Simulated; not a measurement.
# Na4HgP2, r2SCAN: a self-consistent calculation at fixed positions

Program: an electronic-structure code (development build), plane waves with its own PAW datasets. The cell is a known structure type with other elements put in, at an estimated volume, with no exact symmetry. It was generated, and needn't be a real material.

## Input

Lengths are in Å, energies in eV and positions fractional. Keys for the starting density, mixing and convergence are left out.

```yaml
crystal:
  lattice:
    - [4.9550109, 0.02761174, -0.05772432]
    - [-2.45359272, 4.32987952, -0.01450845]
    - [-0.11371209, -2.98061017, 8.52444698]
  atoms:
    - { symbol: Na, position: [0.219309, 0.420838, 0.595704] }
    - { symbol: Na, position: [0.717825, 0.52286, 0.384739] }
    - { symbol: Hg, position: [0.962094, 0.024832, 0.028604] }
    - { symbol: P, position: [0.076659, 0.190783, 0.301497] }
    - { symbol: P, position: [0.952492, 0.802176, 0.710202] }
    - { symbol: Na, position: [0.430182, 0.761555, 0.239612] }
    - { symbol: Na, position: [0.612308, 0.178157, 0.789553] }
kpoints:
  mp_grid: { grid: [4, 5, 2], shift: [0.0, 0.5, 0.5] }
magnetization:
  spin_polarized: false
scf:
  occupations: { method: fermi_dirac, width: 0.0619 }
  lower_state_search: "off"
hamiltonian:
  pseudopotentials: { kind: paw }
  xc: r2scan
basis:
  ecutwfc: 500
```

## Result

- Free energy: -21302.8446 eV per cell, -3043.2635 eV per atom (its zero depends on the PAW datasets)
- Energy extrapolated to zero smearing: -21302.8446 eV per cell
- Valence electrons: 66
- k-points at the start of the run: 20
- Spin: not polarised

Electrons near each atom are the smooth valence density's integral over a sphere (radii in Å: Na 1.40, Hg 1.40, P 1.39). The spheres may overlap, only waves up to 11 Å⁻¹ are summed, and the values aren't ionic charges.

| Atom | Electrons |
|---|---|
| Na 1 | 8.36 |
| Na 2 | 8.33 |
| Hg 3 | 18.65 |
| P 4 | 4.61 |
| P 5 | 4.29 |
| Na 6 | 8.31 |
| Na 7 | 8.27 |

Long-wave Fourier components of the smooth valence density, as its integral over the cell times exp(-iG·r), in electrons:

| h k l | d, Å | Re | Im |
|---|---|---|---|
| 0 0 1 | 8.493 | 5.05 | -4.21 |
| 0 1 -1 | 4.295 | 16.0 | -2.15 |
| 0 0 2 | 4.246 | -1.43 | -1.99 |
| 1 0 0 | 4.241 | 8.55 | 4.78 |
| 1 -1 0 | 4.231 | 12.9 | 9.12 |
| 1 0 -1 | 4.132 | 11.7 | 4.73 |
| 0 1 0 | 4.086 | 7.13 | -4.12 |
| 1 -1 1 | 4.048 | 13.0 | -1.50 |
| 0 1 -2 | 3.622 | 3.75 | -0.22 |
| 1 -1 -1 | 3.571 | 1.25 | 10.4 |
| 1 0 1 | 3.528 | 10.2 | 5.47 |
| 1 0 -2 | 3.346 | 33.5 | 9.41 |
| 0 1 1 | 3.273 | 34.5 | 0.06 |
| 1 -1 2 | 3.263 | 33.8 | -2.89 |

This state isn't known to be the ground state.
